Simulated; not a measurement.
# Tl2Sn2, HSE06: a self-consistent calculation at fixed positions

Program: an electronic-structure code (development build), plane waves with its own PAW datasets. The cell is strained, with displaced atoms. It was generated, and needn't be a real material.

## Input

Lengths are in Å, energies in eV and positions fractional. Keys for the starting density, mixing and convergence are left out.

```yaml
crystal:
  lattice:
    - [5.105819, 0.024833, 0.024069]
    - [0.024833, 5.037792, -0.055634]
    - [0.020599, -0.047613, 4.458891]
  atoms:
    - { symbol: Tl, position: [0.516775, 0.477655, 0.014619] }
    - { symbol: Sn, position: [0.962735, 0.519521, 0.528349] }
    - { symbol: Sn, position: [0.501579, 0.986717, 0.490201] }
    - { symbol: Tl, position: [0.002956, 0.97469, 0.070678] }
kpoints:
  mp_grid: { grid: [2, 2, 3], shift: [0, 0, 0] }
magnetization:
  spin_polarized: false
scf:
  occupations: { method: fermi_dirac }
hamiltonian:
  pseudopotentials: { kind: paw }
  xc: hse06
basis:
  ecutwfc: 420
```

## Result

The hybrid ran on the mesh above. Its free energy and density were then corrected to a 4×4×4 mesh, by adding the change that a PBE run showed between the two meshes.

- Free energy: -34951.4099 eV per cell, -8737.8525 eV per atom (its zero depends on the PAW datasets)
- Valence electrons: 54
- k-points at the start of the run: 8
- Spin: not polarised

Electrons near each atom are the smooth valence density's integral over a sphere (radii in Å: Tl 1.40, Sn 1.40). The spheres may overlap, only waves up to 11 Å⁻¹ are summed, and the values aren't ionic charges.

| Atom | Electrons |
|---|---|
| Tl 1 | 11.26 |
| Sn 2 | 12.08 |
| Sn 3 | 12.07 |
| Tl 4 | 11.27 |

Long-wave Fourier components of the smooth valence density, as its integral over the cell times exp(-iG·r), in electrons:

| h k l | d, Å | Re | Im |
|---|---|---|---|
| 1 0 0 | 5.106 | -0.25 | 3.59 |
| 0 1 0 | 5.037 | 0.00 | 2.47 |
| 0 0 1 | 4.458 | -2.94 | -3.72 |
| 1 1 0 | 3.603 | -2.25 | -0.29 |
| 1 -1 0 | 3.568 | -1.98 | -5.77 |
| 0 1 -1 | 3.375 | -1.16 | 2.89 |
| 1 0 1 | 3.374 | -0.67 | -1.99 |
| 1 0 -1 | 3.342 | 0.04 | -0.90 |
| 0 1 1 | 3.303 | -0.59 | -6.34 |
| 1 -1 1 | 2.816 | 26.5 | -4.75 |
| 1 1 -1 | 2.815 | 26.7 | 6.63 |
| 1 1 1 | 2.790 | 27.5 | -1.75 |
| 1 -1 -1 | 2.756 | 26.1 | 3.35 |
| 2 0 0 | 2.553 | 24.4 | 1.60 |

This state isn't known to be the ground state.
